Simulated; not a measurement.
# F6CdNi, PBE with spin-orbit coupling: a self-consistent calculation at fixed positions

Program: an electronic-structure code (development build), plane waves with its own PAW datasets. The cell is a known structure type with other elements put in, then strained and with its atoms displaced. It was generated, and needn't be a real material.

## Input

Lengths are in Å, energies in eV and positions fractional. Keys for the starting density, mixing and convergence are left out.

```yaml
crystal:
  lattice:
    - [5.17913, -0.140635, -0.057872]
    - [-2.711359, 4.476604, 0.022068]
    - [0.029215, -2.944644, 4.547058]
  atoms:
    - { symbol: F, position: [0.469781, 0.308594, 0.293152] }
    - { symbol: F, position: [0.017243, 0.455979, 0.239903] }
    - { symbol: F, position: [0.811852, 0.823294, 0.246067] }
    - { symbol: F, position: [0.54618, 0.732576, 0.708849] }
    - { symbol: F, position: [0.001291, 0.581355, 0.744722] }
    - { symbol: F, position: [0.170465, 0.18194, 0.772344] }
    - { symbol: Cd, position: [0.552936, 0.017985, 0.506137] }
    - { symbol: Ni, position: [0.036218, 0.055336, 0.014114], spin: 2, spin_axis: [0.00539, -0.54356, 0.83935] }
kpoints:
  mp_grid: { grid: [5, 5, 4], shift: [0.5, 0.0, 0.5] }
magnetization:
  noncollinear: true
  spin_orbit: true
scf:
  occupations: { method: fermi_dirac, width: 0.0108 }
hamiltonian:
  pseudopotentials: { kind: paw_fr }
  xc: pbe
total_charge: 1
basis:
  ecutwfc: 420
```

## Result

- Free energy: -18944.8976 eV per cell, -2368.1122 eV per atom (its zero depends on the PAW datasets)
- Energy extrapolated to zero smearing: -18944.8965 eV per cell
- Valence electrons: 79
- k-points at the start of the run: 100
- Spin: spinor wavefunctions
- Total spin moment of the cell: about (-1.1, -2.1, 1.9) μB

Electrons near each atom are the smooth valence density's integral over a sphere (radii in Å: F 0.96, Cd 1.40, Ni 1.38). The spheres may overlap, only waves up to 11 Å⁻¹ are summed, and the values aren't ionic charges. The spin moments are the program's own, under a smooth weight round each atom that overlaps its neighbours', so an atom can show some of a neighbour's spin and they needn't add up to the total.

| Atom | Electrons | Spin moment (x, y, z), μB |
|---|---|---|
| F 1 | 6.45 | -0.20, -0.40, 0.35 |
| F 2 | 6.52 | -0.08, -0.16, 0.14 |
| F 3 | 6.53 | -0.05, -0.08, 0.07 |
| F 4 | 6.46 | -0.17, -0.38, 0.34 |
| F 5 | 6.52 | -0.08, -0.14, 0.13 |
| F 6 | 6.59 | -0.10, -0.20, 0.18 |
| Cd 7 | 18.35 | -0.01, -0.01, 0.01 |
| Ni 8 | 17.79 | -0.46, -0.90, 0.79 |

Long-wave Fourier components of the smooth valence density, as its integral over the cell times exp(-iG·r), in electrons:

| h k l | d, Å | Re | Im |
|---|---|---|---|
| 0 0 1 | 4.542 | -3.07 | -0.76 |
| 1 -1 0 | 4.357 | 6.17 | 6.00 |
| 0 1 -1 | 4.193 | 4.66 | -5.31 |
| 1 0 0 | 4.124 | 5.35 | 1.98 |
| 1 -1 1 | 3.764 | 23.4 | -3.75 |
| 1 0 -1 | 3.706 | 24.9 | -7.83 |
| 0 1 0 | 3.690 | 19.8 | -4.97 |
| 1 -1 -1 | 2.755 | 28.7 | 1.08 |
| 0 1 -2 | 2.699 | 25.4 | -4.88 |
| 1 0 1 | 2.656 | 32.6 | -8.40 |
| 1 -2 1 | 2.614 | 12.1 | 1.80 |
| 2 -1 0 | 2.586 | 11.6 | -7.31 |
| 1 1 -1 | 2.494 | 7.52 | -10.2 |
| 1 0 -2 | 2.333 | -6.74 | 2.45 |

This state isn't known to be the ground state.
